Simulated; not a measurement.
# K2MnSe2O6, PBE: a self-consistent calculation at fixed positions

Program: an electronic-structure code (development build), plane waves with its own PAW datasets. The cell is strained, with displaced atoms. It was generated, and needn't be a real material.

## Input

Lengths are in Å, energies in eV and positions fractional. Keys for the starting density, mixing and convergence are left out.

```yaml
crystal:
  lattice:
    - [2.804162, 4.86498, 0.055941]
    - [-2.855242, 4.894471, 0.05248]
    - [0.020862, -3.183783, 6.130771]
  atoms:
    - { symbol: K, position: [0.173969, 0.215137, 0.587474] }
    - { symbol: K, position: [0.819229, 0.78423, 0.40422] }
    - { symbol: Mn, position: [0.019309, 0.996419, 0.000642] }
    - { symbol: Se, position: [0.622318, 0.612481, 0.872715] }
    - { symbol: Se, position: [0.385294, 0.389364, 0.131373] }
    - { symbol: O, position: [0.780071, 0.253035, 0.765011] }
    - { symbol: O, position: [0.780098, 0.744361, 0.764089] }
    - { symbol: O, position: [0.268702, 0.756764, 0.785173] }
    - { symbol: O, position: [0.25553, 0.727511, 0.25022] }
    - { symbol: O, position: [0.752956, 0.239414, 0.236958] }
    - { symbol: O, position: [0.241073, 0.249907, 0.237347] }
kpoints:
  mp_grid: { grid: [4, 4, 3], shift: [0.0, 0.5, 0.5] }
magnetization:
  spin_polarized: false
scf:
  occupations: { method: fermi_dirac }
  lower_state_search: "off"
hamiltonian:
  pseudopotentials: { kind: paw }
  xc: pbe
basis:
  ecutwfc: 420
```

## Result

- Free energy: -21313.6052 eV per cell, -1937.6005 eV per atom (its zero depends on the PAW datasets)
- Energy extrapolated to zero smearing: -21313.4814 eV per cell
- Valence electrons: 101
- k-points at the start of the run: 24
- Spin: not polarised

Electrons near each atom are the smooth valence density's integral over a sphere (radii in Å: K 1.40, Mn 1.40, Se 1.40, O 0.95). The spheres may overlap, only waves up to 11 Å⁻¹ are summed, and the values aren't ionic charges.

| Atom | Electrons |
|---|---|
| K 1 | 7.87 |
| K 2 | 7.86 |
| Mn 3 | 14.28 |
| Se 4 | 16.36 |
| Se 5 | 16.49 |
| O 6 | 5.69 |
| O 7 | 5.59 |
| O 8 | 5.77 |
| O 9 | 5.77 |
| O 10 | 5.68 |
| O 11 | 5.63 |

Long-wave Fourier components of the smooth valence density, as its integral over the cell times exp(-iG·r), in electrons:

| h k l | d, Å | Re | Im |
|---|---|---|---|
| 0 0 1 | 6.166 | 23.5 | -0.79 |
| 0 1 0 | 4.765 | -4.99 | 0.33 |
| 1 0 0 | 4.727 | 0.87 | -1.01 |
| 1 1 -1 | 4.691 | -0.22 | -0.89 |
| 1 1 0 | 4.356 | 15.4 | -2.16 |
| 0 1 -1 | 4.324 | 11.9 | 0.48 |
| 1 0 -1 | 4.290 | 11.1 | -2.72 |
| 0 1 1 | 3.386 | -17.1 | 1.28 |
| 1 0 1 | 3.375 | -19.8 | 0.42 |
| 1 1 -2 | 3.319 | -17.9 | -2.57 |
| 0 0 2 | 3.083 | -12.7 | 2.31 |
| 1 1 1 | 2.980 | 39.4 | -1.67 |
| 0 1 -2 | 2.942 | 37.7 | 0.48 |
| 1 0 -2 | 2.929 | 33.1 | -1.60 |

This state isn't known to be the ground state.
